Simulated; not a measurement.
# YRu2Ge2, HSE06: a self-consistent calculation at fixed positions

Program: an electronic-structure code (development build), plane waves with its own PAW datasets. The cell is strained, with displaced atoms. It was generated, and needn't be a real material.

## Input

Lengths are in Å, energies in eV and positions fractional. Keys for the starting density, mixing and convergence are left out.

```yaml
crystal:
  lattice:
    - [-0.011431, 4.476372, -0.040325]
    - [4.19481, -0.011431, -0.006576]
    - [2.099344, 2.279415, -5.02528]
  atoms:
    - { symbol: "Y", position: [0.004294, 0.99482, 0.953397] }
    - { symbol: Ru, position: [0.781858, 0.25406, 0.481164], spin: 2.0 }
    - { symbol: Ru, position: [0.273515, 0.749618, 0.484842], spin: -2.0 }
    - { symbol: Ge, position: [0.339558, 0.365007, 0.264754] }
    - { symbol: Ge, position: [0.637308, 0.607114, 0.754288] }
kpoints:
  mp_grid: { grid: [3, 3, 2], shift: [0, 0, 0] }
magnetization:
  spin_polarized: true
scf:
  occupations: { method: methfessel_paxton, width: 0.0109 }
hamiltonian:
  pseudopotentials: { kind: paw }
  xc: hse06
basis:
  ecutwfc: 420
```

## Result

The hybrid ran on the mesh above. Its free energy and density were then corrected to a 5×5×4 mesh, by adding the change that a PBE run showed between the two meshes.

- Free energy: -24206.5706 eV per cell, -4841.3141 eV per atom (its zero depends on the PAW datasets)
- Valence electrons: 71
- k-points at the start of the run: 10
- Spin: collinear
- Total spin moment of the cell: about 0.1 μB

Electrons near each atom are the smooth valence density's integral over a sphere (radii in Å: Y 1.40, Ru 1.40, Ge 1.40). The spheres may overlap, only waves up to 11 Å⁻¹ are summed, and the values aren't ionic charges. The spin moments are the program's own, from other spheres that don't overlap.

| Atom | Electrons | Spin moment, μB |
|---|---|---|
| Y 1 | 8.67 | 0.01 |
| Ru 2 | 15.30 | 0.03 |
| Ru 3 | 15.30 | 0.04 |
| Ge 4 | 13.55 | 0.00 |
| Ge 5 | 13.23 | 0.00 |

Long-wave Fourier components of the smooth valence density, as its integral over the cell times exp(-iG·r), in electrons:

| h k l | d, Å | Re | Im |
|---|---|---|---|
| 0 0 1 | 5.001 | -19.6 | -0.48 |
| 1 0 1 | 4.114 | -11.3 | 1.66 |
| 1 0 0 | 4.058 | -5.66 | -1.23 |
| 0 1 1 | 3.873 | -8.21 | 1.74 |
| 0 1 0 | 3.864 | -9.49 | -1.16 |
| 1 -1 0 | 3.069 | 5.05 | 2.63 |
| 1 1 1 | 3.053 | 4.76 | 5.11 |
| 1 0 2 | 2.698 | 15.6 | 1.85 |
| 1 0 -1 | 2.651 | 18.2 | 0.74 |
| 1 -1 1 | 2.628 | 23.6 | -0.16 |
| 1 1 2 | 2.623 | 21.5 | 2.90 |
| 0 1 2 | 2.614 | 17.3 | 2.10 |
| 0 1 -1 | 2.606 | 17.1 | 0.69 |
| 1 -1 -1 | 2.604 | 16.5 | -6.10 |

This state isn't known to be the ground state.
